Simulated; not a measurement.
# As7Mg2Cs3, LDA: a self-consistent calculation at fixed positions

Program: an electronic-structure code (development build), plane waves with its own PAW datasets. The cell is a known structure type with other elements put in, at an estimated volume. It was generated, and needn't be a real material.

## Input

Lengths are in Å, energies in eV and positions fractional. Keys for the starting density, mixing and convergence are left out.

```yaml
crystal:
  lattice:
    - [0.0, 4.875578, 0.0]
    - [4.875578, 0.0, 0.0]
    - [2.437789, 2.437789, -12.695812]
  atoms:
    - { symbol: As, position: [0.5, 0.5, 0.0] }
    - { symbol: As, position: [0.6002, 0.1002, 0.7996] }
    - { symbol: As, position: [0.1002, 0.6002, 0.7996] }
    - { symbol: As, position: [0.3998, 0.8998, 0.2004] }
    - { symbol: As, position: [0.8998, 0.3998, 0.2004] }
    - { symbol: Mg, position: [0.4021, 0.4021, 0.1958] }
    - { symbol: Mg, position: [0.5979, 0.5979, 0.8042] }
    - { symbol: Cs, position: [0.1899, 0.1899, 0.6202] }
    - { symbol: Cs, position: [0.8101, 0.8101, 0.3798] }
    - { symbol: As, position: [0.3091, 0.3091, 0.3818] }
    - { symbol: As, position: [0.6909, 0.6909, 0.6182] }
    - { symbol: Cs, position: [0.0, 0.0, 0.0] }
kpoints:
  mp_grid: { grid: [4, 4, 2], shift: [0.5, 0.5, 0.5] }
magnetization:
  spin_polarized: false
scf:
  occupations: { method: fermi_dirac }
  lower_state_search: "off"
hamiltonian:
  pseudopotentials: { kind: paw }
  xc: lda
basis:
  ecutwfc: 420
```

## Result

- Free energy: -53729.8158 eV per cell, -4477.4847 eV per atom (its zero depends on the PAW datasets)
- Energy extrapolated to zero smearing: -53729.6565 eV per cell
- Valence electrons: 152
- k-points at the start of the run: 10
- Spin: not polarised

Electrons near each atom are the smooth valence density's integral over a sphere (radii in Å: As 1.40, Mg 1.40, Cs 1.40). The spheres may overlap, only waves up to 11 Å⁻¹ are summed, and the values aren't ionic charges.

| Atom | Electrons |
|---|---|
| As 1 | 13.87 |
| As 2 | 13.88 |
| As 3 | 13.88 |
| As 4 | 13.88 |
| As 5 | 13.88 |
| Mg 6 | 9.74 |
| Mg 7 | 9.74 |
| Cs 8 | 6.75 |
| Cs 9 | 6.75 |
| As 10 | 13.89 |
| As 11 | 13.89 |
| Cs 12 | 6.74 |

Long-wave Fourier components of the smooth valence density, as its integral over the cell times exp(-iG·r), in electrons:

| h k l | d, Å | Re | Im |
|---|---|---|---|
| 0 0 1 | 12.696 | 13.7 | 0.00 |
| 0 0 2 | 6.348 | -34.5 | 0.00 |
| 0 1 0 | 4.788 | -25.7 | 0.00 |
| 0 1 1 | 4.788 | -25.7 | 0.00 |
| 1 0 0 | 4.788 | -25.7 | 0.00 |
| 1 0 1 | 4.788 | -25.7 | 0.00 |
| 0 0 3 | 4.232 | -14.3 | 0.00 |
| 0 1 2 | 4.225 | 9.98 | 0.00 |
| 0 1 -1 | 4.225 | 9.98 | 0.00 |
| 1 0 2 | 4.225 | 9.98 | 0.00 |
| 1 0 -1 | 4.225 | 9.98 | 0.00 |
| 0 1 3 | 3.517 | -5.61 | 0.00 |
| 0 1 -2 | 3.517 | -5.61 | 0.00 |
| 1 0 3 | 3.517 | -5.61 | 0.00 |

This state isn't known to be the ground state.
